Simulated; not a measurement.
# H2S, B3LYP5: a self-consistent calculation at fixed positions

Program: an electronic-structure code (development build), plane waves with its own PAW datasets. The cell is a known structure type with other elements put in, at an estimated volume, with no exact symmetry. It was generated, and needn't be a real material.

## Input

Lengths are in Å, energies in eV and positions fractional. Keys for the starting density, mixing and convergence are left out.

```yaml
crystal:
  lattice:
    - [0.06576857, 2.78320407, 2.77674826]
    - [2.74704995, 0.06267779, 2.77984002]
    - [2.76732104, 2.80656593, 0.0424067]
  atoms:
    - { symbol: H, position: [0.221139, 0.187725, 0.298065] }
    - { symbol: H, position: [0.704094, 0.772848, 0.798914] }
    - { symbol: S, position: [0.992511, 0.019162, 0.005811] }
kpoints:
  mp_grid: { grid: [4, 4, 3], shift: [0, 0, 0] }
magnetization:
  spin_polarized: false
scf:
  occupations: { method: fermi_dirac }
hamiltonian:
  pseudopotentials: { kind: paw }
  xc: b3lyp5
basis:
  ecutwfc: 420
```

## Result

The hybrid ran on the mesh above. Its free energy and density were then corrected to a 6×6×6 mesh, by adding the change that a BLYP run showed between the two meshes.

- Free energy: -932.7607 eV per cell, -310.9202 eV per atom (its zero depends on the PAW datasets)
- Valence electrons: 8
- k-points at the start of the run: 26
- Spin: not polarised

Electrons near each atom are the smooth valence density's integral over a sphere (radii in Å: H 0.66, S 1.32). The spheres may overlap, only waves up to 11 Å⁻¹ are summed, and the values aren't ionic charges.

| Atom | Electrons |
|---|---|
| H 1 | 0.39 |
| H 2 | 0.39 |
| S 3 | 4.91 |

Long-wave Fourier components of the smooth valence density, as the integral over the cell of the density times exp(-iG·r), in electrons:

| h k l | d, Å | Re | Im |
|---|---|---|---|
| 1 1 1 | 3.239 | 2.63 | -0.34 |
| 0 0 1 | 3.173 | 2.78 | -0.09 |
| 0 1 0 | 3.142 | 2.95 | -0.29 |
| 1 0 0 | 3.137 | 2.68 | 0.10 |
| 1 0 1 | 2.762 | 1.24 | 0.09 |
| 1 1 0 | 2.757 | 1.30 | -0.56 |
| 0 1 1 | 2.723 | 1.20 | -0.15 |
| 1 1 2 | 1.970 | 1.21 | -0.26 |
| 2 1 1 | 1.965 | 1.22 | 0.18 |
| 1 2 1 | 1.953 | 1.11 | -0.02 |
| 0 1 -1 | 1.938 | 1.09 | 0.22 |
| 1 0 -1 | 1.922 | 1.05 | 0.39 |
| 1 -1 0 | 1.910 | 1.05 | 0.16 |
| 2 1 2 | 1.687 | 0.32 | 0.02 |

This state isn't known to be the ground state.
